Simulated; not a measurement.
# Nb4Pt4Si4, PBE: a self-consistent calculation at fixed positions

Program: an electronic-structure code (development build), plane waves with its own PAW datasets. The cell matches entry 1522281 of the Crystallography Open Database, at 0.988 times its volume per atom.

## Input

Lengths are in Å, energies in eV and positions fractional. Keys for the starting density, mixing and convergence are left out.

```yaml
crystal:
  lattice:
    - [6.386202, 0.0, 0.0]
    - [0.0, 3.802236, 0.0]
    - [0.0, 0.0, 7.327547]
  atoms:
    - { symbol: Nb, position: [0.0264, 0.25, 0.1687] }
    - { symbol: Nb, position: [0.4736, 0.75, 0.6687] }
    - { symbol: Nb, position: [0.5264, 0.25, 0.3313] }
    - { symbol: Nb, position: [0.9736, 0.75, 0.8313] }
    - { symbol: Pt, position: [0.1506, 0.25, 0.5637] }
    - { symbol: Pt, position: [0.3494, 0.75, 0.0637] }
    - { symbol: Pt, position: [0.6506, 0.25, 0.9363] }
    - { symbol: Pt, position: [0.8494, 0.75, 0.4363] }
    - { symbol: Si, position: [0.7706, 0.25, 0.6308] }
    - { symbol: Si, position: [0.7294, 0.75, 0.1308] }
    - { symbol: Si, position: [0.2706, 0.25, 0.8692] }
    - { symbol: Si, position: [0.2294, 0.75, 0.3692] }
kpoints:
  mp_grid: { grid: [3, 5, 3], shift: [0.0, 0.5, 0.0] }
magnetization:
  spin_polarized: false
scf:
  occupations: { method: fermi_dirac }
  lower_state_search: "off"
hamiltonian:
  pseudopotentials: { kind: paw }
  xc: pbe
basis:
  ecutwfc: 420
```

## Result

- Free energy: -70854.0060 eV per cell, -5904.5005 eV per atom (its zero depends on the PAW datasets)
- Energy extrapolated to zero smearing: -70853.8998 eV per cell
- Valence electrons: 140
- k-points at the start of the run: 12
- Spin: not polarised

Electrons near each atom are the smooth valence density's integral over a sphere (radii in Å: Nb 1.40, Pt 1.40, Si 1.40). The spheres may overlap, only waves up to 11 Å⁻¹ are summed, and the values aren't ionic charges.

| Atom | Electrons |
|---|---|
| Nb 1 | 11.39 |
| Nb 2 | 11.39 |
| Nb 3 | 11.39 |
| Nb 4 | 11.39 |
| Pt 5 | 17.42 |
| Pt 6 | 17.42 |
| Pt 7 | 17.42 |
| Pt 8 | 17.42 |
| Si 9 | 4.16 |
| Si 10 | 4.16 |
| Si 11 | 4.16 |
| Si 12 | 4.16 |

Long-wave Fourier components of the smooth valence density, as its integral over the cell times exp(-iG·r), in electrons:

| h k l | d, Å | Re | Im |
|---|---|---|---|
| 1 0 1 | 4.814 | -13.2 | 0.00 |
| 1 0 -1 | 4.814 | -13.2 | 0.00 |
| 0 0 2 | 3.664 | 17.8 | 0.00 |
| 0 1 1 | 3.375 | -3.71 | 0.00 |
| 0 1 -1 | 3.375 | 3.71 | 0.00 |
| 2 0 0 | 3.193 | 7.83 | 0.00 |
| 1 0 2 | 3.178 | -25.6 | 0.00 |
| 1 0 -2 | 3.178 | 25.6 | 0.00 |
| 1 1 1 | 2.984 | 27.1 | 0.00 |
| 1 1 -1 | 2.984 | 27.1 | 0.00 |
| 1 -1 1 | 2.984 | -27.1 | 0.00 |
| 1 -1 -1 | 2.984 | -27.1 | 0.00 |
| 2 0 1 | 2.927 | 7.46 | 0.00 |
| 2 0 -1 | 2.927 | -7.46 | 0.00 |

This state isn't known to be the ground state.
